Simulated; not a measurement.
# Nd2N2, r2SCAN: a self-consistent calculation at fixed positions

Program: an electronic-structure code (development build), plane waves with its own PAW datasets. The cell is strained, with displaced atoms. It was generated, and needn't be a real material.

## Input

Lengths are in Å, energies in eV and positions fractional. Keys for the starting density, mixing and convergence are left out.

```yaml
crystal:
  lattice:
    - [-2.758169, 0.024127, 2.586504]
    - [2.654341, 0.005156, 2.482676]
    - [-0.018971, 5.267875, 0.029283]
  atoms:
    - { symbol: Nd, position: [0.000707, 0.996674, 0.000916] }
    - { symbol: Nd, position: [0.490087, 0.508873, 0.507527] }
    - { symbol: "N", position: [0.983931, 0.990128, 0.501168] }
    - { symbol: "N", position: [0.501522, 0.514843, 0.001986] }
kpoints:
  mp_grid: { grid: [5, 5, 4], shift: [0.0, 0.5, 0.0] }
magnetization:
  spin_polarized: false
scf:
  occupations: { method: fermi_dirac }
  lower_state_search: standard
hamiltonian:
  pseudopotentials: { kind: paw }
  xc: r2scan
basis:
  ecutwfc: 500
```

## Result

- Free energy: -15460.7110 eV per cell, -3865.1778 eV per atom (its zero depends on the PAW datasets)
- Energy extrapolated to zero smearing: -15460.4028 eV per cell
- Valence electrons: 38
- k-points at the start of the run: 51
- Spin: not polarised

Electrons near each atom are the smooth valence density's integral over a sphere (radii in Å: Nd 1.40, N 1.02). The spheres may overlap, only waves up to 11 Å⁻¹ are summed, and the values aren't ionic charges.

| Atom | Electrons |
|---|---|
| Nd 1 | 11.48 |
| Nd 2 | 11.48 |
| N 3 | 4.72 |
| N 4 | 4.72 |

Long-wave Fourier components of the smooth valence density, as its integral over the cell times exp(-iG·r), in electrons:

| h k l | d, Å | Re | Im |
|---|---|---|---|
| 0 0 1 | 5.268 | 0.01 | 0.42 |
| 1 0 0 | 3.773 | -0.01 | -0.09 |
| 0 1 0 | 3.627 | 0.02 | 1.26 |
| 1 0 1 | 3.086 | 6.33 | -0.23 |
| 1 0 -1 | 3.049 | 6.16 | 0.34 |
| 0 1 1 | 2.992 | 6.00 | -0.39 |
| 0 1 -1 | 2.982 | 5.99 | 0.16 |
| 1 -1 0 | 2.705 | 17.7 | 0.92 |
| 0 0 2 | 2.634 | 17.1 | -0.70 |
| 1 1 0 | 2.533 | 16.1 | 0.29 |
| 1 -1 1 | 2.413 | 0.00 | -0.36 |
| 1 -1 -1 | 2.399 | 0.05 | -0.71 |
| 1 1 1 | 2.293 | 0.02 | -0.48 |
| 1 1 -1 | 2.273 | 0.03 | -0.81 |

This state isn't known to be the ground state.
